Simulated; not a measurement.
# MnCo2Sb4, PBE: a self-consistent calculation at fixed positions

Program: an electronic-structure code (development build), plane waves with its own PAW datasets. The cell is a known structure type with other elements put in, at an estimated volume. It was generated, and needn't be a real material.

## Input

Lengths are in Å, energies in eV and positions fractional. Keys for the starting density, mixing and convergence are left out.

```yaml
crystal:
  lattice:
    - [1.962884, 3.399811, 0.0]
    - [-1.962884, 3.399811, 0.0]
    - [0.0, -2.266541, 12.353138]
  atoms:
    - { symbol: Mn, position: [0.0, 0.0, 0.0] }
    - { symbol: Co, position: [0.4249, 0.4249, 0.2747] }
    - { symbol: Co, position: [0.5751, 0.5751, 0.7253] }
    - { symbol: Sb, position: [0.1333, 0.1333, 0.3999] }
    - { symbol: Sb, position: [0.8667, 0.8667, 0.6001] }
    - { symbol: Sb, position: [0.2944, 0.2944, 0.8832] }
    - { symbol: Sb, position: [0.7056, 0.7056, 0.1168] }
kpoints:
  mp_grid: { grid: [5, 5, 2], shift: [0.5, 0.5, 0.5] }
magnetization:
  spin_polarized: false
scf:
  occupations: { method: fermi_dirac }
  lower_state_search: "off"
hamiltonian:
  pseudopotentials: { kind: paw }
  xc: pbe
basis:
  ecutwfc: 420
```

## Result

- Free energy: -40085.3713 eV per cell, -5726.4816 eV per atom (its zero depends on the PAW datasets)
- Energy extrapolated to zero smearing: -40085.1860 eV per cell
- Valence electrons: 109
- k-points at the start of the run: 15
- Spin: not polarised

Electrons near each atom are the smooth valence density's integral over a sphere (radii in Å: Mn 1.40, Co 1.39, Sb 1.40). The spheres may overlap, only waves up to 11 Å⁻¹ are summed, and the values aren't ionic charges.

| Atom | Electrons |
|---|---|
| Mn 1 | 14.45 |
| Co 2 | 16.22 |
| Co 3 | 16.22 |
| Sb 4 | 12.94 |
| Sb 5 | 12.94 |
| Sb 6 | 13.06 |
| Sb 7 | 13.06 |

Long-wave Fourier components of the smooth valence density, as its integral over the cell times exp(-iG·r), in electrons:

| h k l | d, Å | Re | Im |
|---|---|---|---|
| 0 0 1 | 12.353 | 7.57 | 0.00 |
| 0 0 2 | 6.177 | -5.68 | 0.00 |
| 0 0 3 | 4.118 | 19.0 | 0.00 |
| 0 1 0 | 3.386 | -4.95 | 0.00 |
| 1 0 0 | 3.386 | -4.95 | 0.00 |
| 1 1 -1 | 3.386 | -4.95 | 0.00 |
| 0 1 -1 | 3.344 | 8.37 | 0.00 |
| 1 0 -1 | 3.344 | 8.37 | 0.00 |
| 1 1 0 | 3.344 | 8.36 | 0.00 |
| 1 1 -2 | 3.192 | -7.19 | 0.00 |
| 0 1 1 | 3.192 | -7.19 | 0.00 |
| 1 0 1 | 3.192 | -7.19 | 0.00 |
| 1 1 1 | 3.090 | 1.76 | 0.00 |
| 0 1 -2 | 3.090 | 1.77 | 0.00 |

This state isn't known to be the ground state.
